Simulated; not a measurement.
# Lu2Sr2Cu2S6, PBE +U: a self-consistent calculation at fixed positions

Program: an electronic-structure code (development build), plane waves with its own PAW datasets. The cell matches entry 2021612 of the Crystallography Open Database, at 0.966 times its volume per atom.

## Input

Lengths are in Å, energies in eV and positions fractional. Keys for the starting density, mixing and convergence are left out.

```yaml
crystal:
  lattice:
    - [1.93309722, 6.40095275, 0.0]
    - [1.93309722, -6.40095275, 0.0]
    - [0.0, 0.0, -9.90569976]
  atoms:
    - { symbol: Lu, position: [0.0, 0.0, 0.0] }
    - { symbol: Lu, position: [0.0, 0.0, 0.5] }
    - { symbol: Sr, position: [0.74784, 0.25216, 0.75] }
    - { symbol: Sr, position: [0.25216, 0.74784, 0.25] }
    - { symbol: Cu, position: [0.47066, 0.52934, 0.75] }
    - { symbol: Cu, position: [0.52934, 0.47066, 0.25] }
    - { symbol: S, position: [0.36458, 0.63542, 0.9363] }
    - { symbol: S, position: [0.63542, 0.36458, 0.4363] }
    - { symbol: S, position: [0.63542, 0.36458, 0.0637] }
    - { symbol: S, position: [0.36458, 0.63542, 0.5637] }
    - { symbol: S, position: [0.0758, 0.9242, 0.75] }
    - { symbol: S, position: [0.9242, 0.0758, 0.25] }
kpoints:
  mp_grid: { grid: [5, 5, 2], shift: [0.5, 0.5, 0.0] }
magnetization:
  spin_polarized: true
scf:
  occupations: { method: fermi_dirac }
hamiltonian:
  pseudopotentials: { kind: paw }
  xc: pbe
  hubbard:
    projectors: all-electron-ortho-atomic
    sites: [{ species: Cu, l: d, u_eff: 1.99 }]
basis:
  ecutwfc: 420
```

## Result

- Free energy: -55235.5330 eV per cell, -4602.9611 eV per atom (its zero depends on the PAW datasets)
- Energy extrapolated to zero smearing: -55235.5329 eV per cell
- Valence electrons: 144
- k-points at the start of the run: 18
- Spin: collinear, with every site's spin moment under 0.01 μB

Electrons near each atom are the smooth valence density's integral over a sphere (radii in Å: Lu 1.40, Sr 1.40, Cu 1.40, S 1.32). The spheres may overlap, only waves up to 11 Å⁻¹ are summed, and the values aren't ionic charges.

| Atom | Electrons |
|---|---|
| Lu 1 | 22.97 |
| Lu 2 | 22.97 |
| Sr 3 | 8.02 |
| Sr 4 | 8.02 |
| Cu 5 | 18.89 |
| Cu 6 | 18.89 |
| S 7 | 5.46 |
| S 8 | 5.46 |
| S 9 | 5.46 |
| S 10 | 5.46 |
| S 11 | 5.54 |
| S 12 | 5.54 |

Long-wave Fourier components of the smooth valence density, as its integral over the cell times exp(-iG·r), in electrons:

| h k l | d, Å | Re | Im |
|---|---|---|---|
| 1 -1 0 | 6.401 | 65.3 | 0.00 |
| 1 -1 1 | 5.376 | -11.7 | 0.00 |
| 1 -1 -1 | 5.376 | 11.7 | 0.00 |
| 0 0 2 | 4.953 | -2.22 | 0.00 |
| 1 -1 2 | 3.917 | 15.3 | 0.00 |
| 1 -1 -2 | 3.917 | 15.3 | 0.00 |
| 0 1 0 | 3.701 | 3.78 | 0.00 |
| 1 0 0 | 3.701 | 3.78 | 0.00 |
| 0 1 1 | 3.467 | -1.88 | 0.00 |
| 0 1 -1 | 3.467 | 1.88 | 0.00 |
| 1 0 1 | 3.467 | 1.88 | 0.00 |
| 1 0 -1 | 3.467 | -1.88 | 0.00 |
| 2 -2 0 | 3.200 | 54.2 | 0.00 |
| 2 -2 1 | 3.046 | -13.9 | 0.00 |

This state isn't known to be the ground state.
